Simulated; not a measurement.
# TbNi, PBE: a self-consistent calculation at fixed positions

Program: an electronic-structure code (development build), plane waves with its own PAW datasets. The cell is a known structure type with other elements put in, then strained and with its atoms displaced. It was generated, and needn't be a real material.

## Input

Lengths are in Å, energies in eV and positions fractional. Keys for the starting density, mixing and convergence are left out.

```yaml
crystal:
  lattice:
    - [3.440041, 0.074592, -0.013154]
    - [0.074592, 3.489967, -0.041839]
    - [-0.013154, -0.041839, 3.415481]
  atoms:
    - { symbol: Tb, position: [0.597231, 0.526452, 0.397787] }
    - { symbol: Ni, position: [0.93372, 0.01082, 0.926885] }
kpoints:
  mp_grid: { grid: [5, 5, 5], shift: [0.0, 0.5, 0.0] }
magnetization:
  spin_polarized: false
scf:
  occupations: { method: fermi_dirac }
  lower_state_search: "off"
hamiltonian:
  pseudopotentials: { kind: paw }
  xc: pbe
basis:
  ecutwfc: 420
```

## Result

- Free energy: -15778.6048 eV per cell, -7889.3024 eV per atom (its zero depends on the PAW datasets)
- Energy extrapolated to zero smearing: -15778.1935 eV per cell
- Valence electrons: 37
- k-points at the start of the run: 63
- Spin: not polarised

Electrons near each atom are the smooth valence density's integral over a sphere (radii in Å: Tb 1.40, Ni 1.38). The spheres may overlap, only waves up to 11 Å⁻¹ are summed, and the values aren't ionic charges.

| Atom | Electrons |
|---|---|
| Tb 1 | 17.02 |
| Ni 2 | 17.54 |

Long-wave Fourier components of the smooth valence density, as its integral over the cell times exp(-iG·r), in electrons:

| h k l | d, Å | Re | Im |
|---|---|---|---|
| 0 1 0 | 3.487 | 1.81 | 1.15 |
| 1 0 0 | 3.438 | 2.73 | 13.3 |
| 0 0 1 | 3.415 | 2.77 | -1.23 |
| 1 1 0 | 2.502 | 18.6 | -2.77 |
| 0 1 -1 | 2.469 | 17.3 | -13.2 |
| 1 0 -1 | 2.431 | 15.1 | -9.69 |
| 1 0 1 | 2.414 | 17.3 | 9.55 |
| 0 1 1 | 2.411 | 19.6 | 8.96 |
| 1 -1 0 | 2.397 | 19.2 | 1.48 |
| 1 1 -1 | 2.040 | 9.32 | 6.73 |
| 1 1 1 | 1.997 | -0.48 | 8.57 |
| 1 -1 1 | 1.973 | -1.42 | 6.86 |
| 1 -1 -1 | 1.951 | 6.72 | 6.91 |
| 0 2 0 | 1.743 | 15.1 | -3.28 |

This state isn't known to be the ground state.
